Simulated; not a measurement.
# Se6F2Tl2, PBE: a self-consistent calculation at fixed positions

Program: an electronic-structure code (development build), plane waves with its own PAW datasets. The cell is a known structure type with other elements put in, at an estimated volume. It was generated, and needn't be a real material.

## Input

Lengths are in Å, energies in eV and positions fractional. Keys for the starting density, mixing and convergence are left out.

```yaml
crystal:
  lattice:
    - [0.0, 6.976296, 0.0]
    - [4.014508, -3.488148, 4.564656]
    - [4.014508, 3.488148, -4.564656]
  atoms:
    - { symbol: Se, position: [0.5, 0.3051, 0.3051] }
    - { symbol: Se, position: [0.5, 0.6949, 0.6949] }
    - { symbol: F, position: [0.3372, 0.3372, 0.6628] }
    - { symbol: F, position: [0.6628, 0.6628, 0.3372] }
    - { symbol: Tl, position: [0.0, 0.7351, 0.7351] }
    - { symbol: Tl, position: [0.0, 0.2649, 0.2649] }
    - { symbol: Se, position: [0.4647, 0.222, 0.778] }
    - { symbol: Se, position: [0.9793, 0.222, 0.778] }
    - { symbol: Se, position: [0.5353, 0.778, 0.222] }
    - { symbol: Se, position: [0.0207, 0.778, 0.222] }
kpoints:
  mp_grid: { grid: [3, 3, 3], shift: [0.0, 0.0, 0.0] }
magnetization:
  spin_polarized: false
scf:
  occupations: { method: fermi_dirac }
  lower_state_search: "off"
hamiltonian:
  pseudopotentials: { kind: paw }
  xc: pbe
total_charge: -1
basis:
  ecutwfc: 420
```

## Result

- Free energy: -57302.1924 eV per cell, -5730.2192 eV per atom (its zero depends on the PAW datasets)
- Energy extrapolated to zero smearing: -57302.0556 eV per cell
- Valence electrons: 137
- k-points at the start of the run: 8
- Spin: not polarised

Electrons near each atom are the smooth valence density's integral over a sphere (radii in Å: Se 1.40, F 0.96, Tl 1.40). The spheres may overlap, only waves up to 11 Å⁻¹ are summed, and the values aren't ionic charges.

| Atom | Electrons |
|---|---|
| Se 1 | 14.75 |
| Se 2 | 14.75 |
| F 3 | 6.74 |
| F 4 | 6.74 |
| Tl 5 | 11.14 |
| Tl 6 | 11.14 |
| Se 7 | 14.84 |
| Se 8 | 14.84 |
| Se 9 | 14.84 |
| Se 10 | 14.84 |

Long-wave Fourier components of the smooth valence density, as its integral over the cell times exp(-iG·r), in electrons:

| h k l | d, Å | Re | Im |
|---|---|---|---|
| 0 0 1 | 6.029 | -8.39 | 0.00 |
| 0 1 0 | 6.029 | -8.39 | 0.00 |
| 1 0 0 | 5.543 | -13.2 | 0.00 |
| 1 -1 1 | 5.543 | -13.2 | 0.00 |
| 1 0 1 | 5.266 | 22.6 | 0.00 |
| 1 -1 0 | 5.266 | 22.6 | 0.00 |
| 0 1 -1 | 4.565 | -9.80 | 0.00 |
| 0 1 1 | 4.014 | 25.2 | 0.00 |
| 2 -1 1 | 3.488 | 3.00 | 0.00 |
| 1 0 -1 | 3.449 | -0.54 | 0.00 |
| 1 1 0 | 3.449 | -0.54 | 0.00 |
| 1 -2 1 | 3.449 | -0.54 | 0.00 |
| 1 -1 2 | 3.449 | -0.54 | 0.00 |
| 1 0 2 | 3.251 | -2.36 | 0.00 |

This state isn't known to be the ground state.
